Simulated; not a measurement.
# Cr4S8Li2, a composed functional: a self-consistent calculation at fixed positions

Program: an electronic-structure code (development build), plane waves with its own PAW datasets. The cell is a known structure type with other elements put in, then strained and with its atoms displaced. It was generated, and needn't be a real material.

## Input

Lengths are in Å, energies in eV and positions fractional. Keys for the starting density, mixing and convergence are left out.

```yaml
crystal:
  lattice:
    - [0.041654, 4.96136, 4.924431]
    - [4.91708, 0.056202, 4.909883]
    - [4.85842, 4.888152, 0.114862]
  atoms:
    - { symbol: Cr, position: [0.633192, 0.612486, 0.639173] }
    - { symbol: Cr, position: [0.119574, 0.633911, 0.625078] }
    - { symbol: Cr, position: [0.614112, 0.61652, 0.126292] }
    - { symbol: Cr, position: [0.634995, 0.106814, 0.639226] }
    - { symbol: S, position: [0.393737, 0.4055, 0.368968] }
    - { symbol: S, position: [0.412278, 0.852124, 0.853608] }
    - { symbol: S, position: [0.379635, 0.395899, 0.832289] }
    - { symbol: S, position: [0.887733, 0.389826, 0.873288] }
    - { symbol: S, position: [0.834004, 0.388105, 0.38063] }
    - { symbol: S, position: [0.859419, 0.877875, 0.845803] }
    - { symbol: S, position: [0.406083, 0.823234, 0.40209] }
    - { symbol: S, position: [0.844135, 0.853829, 0.425034] }
    - { symbol: Li, position: [0.991612, 0.984889, 0.001252] }
    - { symbol: Li, position: [0.256458, 0.224595, 0.261519] }
kpoints:
  mp_grid: { grid: [3, 3, 3], shift: [0.0, 0.5, 0.0] }
magnetization:
  spin_polarized: false
scf:
  occupations: { method: fermi_dirac }
  lower_state_search: "off"
hamiltonian:
  pseudopotentials: { kind: paw }
  xc:
    exchange: { pbe: { weight: 1.0, kappa: 1.172, mu: 0.1669 } }
    correlation: pbesol
basis:
  ecutwfc: 420
```

## Result

- Free energy: -21044.5547 eV per cell, -1503.1825 eV per atom (its zero depends on the PAW datasets)
- Energy extrapolated to zero smearing: -21044.1826 eV per cell
- Valence electrons: 110
- k-points at the start of the run: 14
- Spin: not polarised

Electrons near each atom are the smooth valence density's integral over a sphere (radii in Å: Cr 1.40, S 1.32, Li 1.40). The spheres may overlap, only waves up to 11 Å⁻¹ are summed, and the values aren't ionic charges.

| Atom | Electrons |
|---|---|
| Cr 1 | 13.96 |
| Cr 2 | 13.80 |
| Cr 3 | 13.90 |
| Cr 4 | 13.87 |
| S 5 | 5.52 |
| S 6 | 5.52 |
| S 7 | 5.47 |
| S 8 | 5.45 |
| S 9 | 5.45 |
| S 10 | 5.59 |
| S 11 | 5.50 |
| S 12 | 5.55 |
| Li 13 | 3.16 |
| Li 14 | 3.02 |

Long-wave Fourier components of the smooth valence density, as its integral over the cell times exp(-iG·r), in electrons:

| h k l | d, Å | Re | Im |
|---|---|---|---|
| 1 1 1 | 5.710 | -16.8 | -18.3 |
| 1 0 0 | 5.645 | -17.7 | 19.1 |
| 0 1 0 | 5.623 | -17.9 | 18.9 |
| 0 0 1 | 5.533 | -16.9 | 19.7 |
| 1 0 1 | 4.895 | -2.44 | 0.35 |
| 0 1 1 | 4.866 | -2.22 | -0.17 |
| 1 1 0 | 4.858 | 1.87 | -0.23 |
| 2 1 1 | 3.495 | 4.31 | 1.08 |
| 1 2 1 | 3.474 | 4.31 | 2.61 |
| 1 -1 0 | 3.458 | 4.82 | 2.12 |
| 1 1 2 | 3.444 | 4.64 | -2.00 |
| 0 1 -1 | 3.403 | 4.78 | -3.76 |
| 1 0 -1 | 3.403 | 4.80 | -1.86 |
| 2 1 2 | 2.973 | 15.6 | -13.1 |

This state isn't known to be the ground state.
